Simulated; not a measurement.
# O5PCaBa2W, r2SCAN: a self-consistent calculation at fixed positions

Program: an electronic-structure code (development build), plane waves with its own PAW datasets. The cell is a crystal's, with a point defect. It was generated, and needn't be a real material.

## Input

Lengths are in Å, energies in eV and positions fractional. Keys for the starting density, mixing and convergence are left out.

```yaml
crystal:
  lattice:
    - [-0.041736, 6.158375, -0.014044]
    - [6.11908, -0.041736, 0.019791]
    - [3.02466, 3.068263, -4.246416]
  atoms:
    - { symbol: O, position: [0.28251, 0.206477, 0.996378] }
    - { symbol: P, position: [0.207939, 0.720265, 0.006096] }
    - { symbol: O, position: [0.724703, 0.789006, 0.995908] }
    - { symbol: O, position: [0.800972, 0.279357, 0.993133] }
    - { symbol: Ca, position: [0.498168, 0.504632, 0.995541] }
    - { symbol: Ba, position: [0.749251, 0.252955, 0.497254] }
    - { symbol: Ba, position: [0.247478, 0.74439, 0.494527] }
    - { symbol: W, position: [0.996756, 0.005033, 0.99314] }
    - { symbol: O, position: [0.217434, 0.217798, 0.557256] }
    - { symbol: O, position: [0.776367, 0.773256, 0.441952] }
kpoints:
  mp_grid: { grid: [4, 4, 4], shift: [0.0, 0.0, 0.0] }
magnetization:
  spin_polarized: false
scf:
  occupations: { method: fermi_dirac }
  lower_state_search: "off"
hamiltonian:
  pseudopotentials: { kind: paw }
  xc: r2scan
total_charge: -1
basis:
  ecutwfc: 500
```

## Result

- Free energy: -27748.5216 eV per cell, -2774.8522 eV per atom (its zero depends on the PAW datasets)
- Energy extrapolated to zero smearing: -27748.5196 eV per cell
- Valence electrons: 80
- k-points at the start of the run: 36
- Spin: not polarised

Electrons near each atom are the smooth valence density's integral over a sphere (radii in Å: O 0.95, P 1.39, Ca 1.40, Ba 1.40, W 1.40). The spheres may overlap, only waves up to 11 Å⁻¹ are summed, and the values aren't ionic charges.

| Atom | Electrons |
|---|---|
| O 1 | 5.68 |
| P 2 | 5.37 |
| O 3 | 5.69 |
| O 4 | 5.70 |
| Ca 5 | 9.03 |
| Ba 6 | 7.44 |
| Ba 7 | 7.43 |
| W 8 | 13.13 |
| O 9 | 5.79 |
| O 10 | 5.76 |

Long-wave Fourier components of the smooth valence density, as its integral over the cell times exp(-iG·r), in electrons:

| h k l | d, Å | Re | Im |
|---|---|---|---|
| 1 0 1 | 4.997 | 4.85 | 2.04 |
| 0 1 0 | 4.981 | 5.46 | -1.77 |
| 1 0 0 | 4.976 | 5.58 | 1.87 |
| 0 1 1 | 4.950 | 6.76 | -1.51 |
| 1 -1 0 | 4.370 | 17.3 | 0.76 |
| 1 1 1 | 4.311 | 13.5 | -0.80 |
| 0 0 1 | 4.249 | 15.2 | 0.68 |
| 2 0 1 | 3.079 | 15.2 | 3.42 |
| 0 2 1 | 3.059 | 15.0 | 0.99 |
| 1 -1 1 | 3.058 | 13.2 | 1.46 |
| 1 -1 -1 | 3.035 | 13.2 | 0.03 |
| 1 1 0 | 3.028 | 8.01 | -1.71 |
| 1 1 2 | 3.024 | 8.21 | -0.68 |
| 2 -1 1 | 2.635 | -4.62 | -2.07 |

This state isn't known to be the ground state.
